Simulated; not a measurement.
# BiLiF5Cs2, a composed functional: a self-consistent calculation at fixed positions

Program: an electronic-structure code (development build), plane waves with its own PAW datasets. The cell is a crystal's, with a point defect. It was generated, and needn't be a real material.

## Input

Lengths are in Å, energies in eV and positions fractional. Keys for the starting density, mixing and convergence are left out.

```yaml
crystal:
  lattice:
    - [-0.014242, 4.53163, 4.640152]
    - [4.562089, 0.117169, 4.508741]
    - [4.484805, 4.322935, 0.194453]
  atoms:
    - { symbol: Bi, position: [0.020851, 0.990884, 0.005182] }
    - { symbol: Li, position: [0.486071, 0.484246, 0.535775] }
    - { symbol: F, position: [0.761539, 0.250356, 0.18047] }
    - { symbol: F, position: [0.230532, 0.756381, 0.236164] }
    - { symbol: F, position: [0.185255, 0.753845, 0.817518] }
    - { symbol: F, position: [0.76928, 0.236909, 0.733951] }
    - { symbol: F, position: [0.250153, 0.220094, 0.783582] }
    - { symbol: Cs, position: [0.256927, 0.249469, 0.198953] }
    - { symbol: Cs, position: [0.739304, 0.776631, 0.713849] }
kpoints:
  mp_grid: { grid: [4, 4, 4], shift: [0.5, 0.0, 0.0] }
magnetization:
  spin_polarized: false
scf:
  occupations: { method: fermi_dirac, width: 0.0137 }
  lower_state_search: "off"
hamiltonian:
  pseudopotentials: { kind: paw }
  xc: { exchange: { rpw86: 0.4, rpbe: 0.6 }, correlation: lda }
basis:
  ecutwfc: 420
```

## Result

- Free energy: -28382.0976 eV per cell, -3153.5664 eV per atom (its zero depends on the PAW datasets)
- Energy extrapolated to zero smearing: -28382.0960 eV per cell
- Valence electrons: 71
- k-points at the start of the run: 32
- Spin: not polarised

Electrons near each atom are the smooth valence density's integral over a sphere (radii in Å: Bi 1.40, Li 1.40, F 0.96, Cs 1.40). The spheres may overlap, only waves up to 11 Å⁻¹ are summed, and the values aren't ionic charges.

| Atom | Electrons |
|---|---|
| Bi 1 | 13.41 |
| Li 2 | 2.44 |
| F 3 | 6.80 |
| F 4 | 6.83 |
| F 5 | 6.82 |
| F 6 | 6.73 |
| F 7 | 6.78 |
| Cs 8 | 6.75 |
| Cs 9 | 6.74 |

Long-wave Fourier components of the smooth valence density, as its integral over the cell times exp(-iG·r), in electrons:

| h k l | d, Å | Re | Im |
|---|---|---|---|
| 1 0 0 | 5.285 | 13.3 | -7.51 |
| 1 1 1 | 5.260 | 11.5 | -7.20 |
| 0 1 0 | 5.074 | 12.3 | -6.06 |
| 0 0 1 | 4.958 | 16.3 | 6.58 |
| 0 1 1 | 4.529 | 10.2 | -0.63 |
| 1 1 0 | 4.468 | 20.9 | 1.44 |
| 1 0 1 | 4.359 | 8.62 | -5.24 |
| 2 1 1 | 3.242 | 10.7 | 2.26 |
| 1 2 1 | 3.205 | 11.5 | -0.39 |
| 1 -1 0 | 3.175 | 0.24 | -3.76 |
| 1 0 -1 | 3.157 | 13.1 | -5.54 |
| 1 1 2 | 3.108 | 1.07 | -3.88 |
| 0 1 -1 | 3.011 | 9.13 | -2.30 |
| 2 2 1 | 2.755 | 5.91 | 3.86 |

This state isn't known to be the ground state.
